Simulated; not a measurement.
# HSiGaTa, r2SCAN: a self-consistent calculation at fixed positions

Program: an electronic-structure code (development build), plane waves with its own PAW datasets. The cell is a known structure type with other elements put in, at an estimated volume. It was generated, and needn't be a real material.

## Input

Lengths are in Å, energies in eV and positions fractional. Keys for the starting density, mixing and convergence are left out.

```yaml
crystal:
  lattice:
    - [3.868104, 0.0, 0.0]
    - [-1.934052, 3.34988, 0.0]
    - [0.0, 0.0, 4.503191]
  atoms:
    - { symbol: H, position: [0.6667, 0.3333, 0.925] }
    - { symbol: Si, position: [0.3333, 0.6667, 0.4337] }
    - { symbol: Ga, position: [0.6667, 0.3333, 0.5568] }
    - { symbol: Ta, position: [0.0, 0.0, 0.0] }
kpoints:
  mp_grid: { grid: [5, 5, 4], shift: [0.0, 0.0, 0.5] }
magnetization:
  spin_polarized: false
scf:
  occupations: { method: fermi_dirac, width: 0.0297 }
  lower_state_search: "off"
hamiltonian:
  pseudopotentials: { kind: paw }
  xc: r2scan
basis:
  ecutwfc: 500
```

## Result

- Free energy: -14386.3816 eV per cell, -3596.5954 eV per atom (its zero depends on the PAW datasets)
- Energy extrapolated to zero smearing: -14386.3775 eV per cell
- Valence electrons: 31
- k-points at the start of the run: 30
- Spin: not polarised

Electrons near each atom are the smooth valence density's integral over a sphere (radii in Å: H 0.66, Si 1.40, Ga 1.40, Ta 1.40). The spheres may overlap, only waves up to 11 Å⁻¹ are summed, and the values aren't ionic charges.

| Atom | Electrons |
|---|---|
| H 1 | 0.69 |
| Si 2 | 3.57 |
| Ga 3 | 12.67 |
| Ta 4 | 10.80 |

Long-wave Fourier components of the smooth valence density, as its integral over the cell times exp(-iG·r), in electrons:

| h k l | d, Å | Re | Im |
|---|---|---|---|
| 0 0 1 | 4.503 | -2.27 | 3.20 |
| 0 1 0 | 3.350 | 1.44 | -7.70 |
| 1 0 0 | 3.350 | 1.44 | 7.70 |
| 1 -1 0 | 3.350 | 1.44 | -7.70 |
| 0 1 1 | 2.688 | 12.7 | 4.42 |
| 0 1 -1 | 2.688 | 6.58 | 7.38 |
| 1 0 1 | 2.688 | 6.58 | -7.38 |
| 1 0 -1 | 2.688 | 12.7 | -4.42 |
| 1 -1 1 | 2.688 | 12.7 | 4.42 |
| 1 -1 -1 | 2.688 | 6.58 | 7.38 |
| 0 0 2 | 2.252 | 10.5 | -4.40 |
| 1 1 0 | 1.934 | 10.3 | 0.00 |
| 1 -2 0 | 1.934 | 10.3 | 0.00 |
| 2 -1 0 | 1.934 | 10.3 | 0.00 |

This state isn't known to be the ground state.
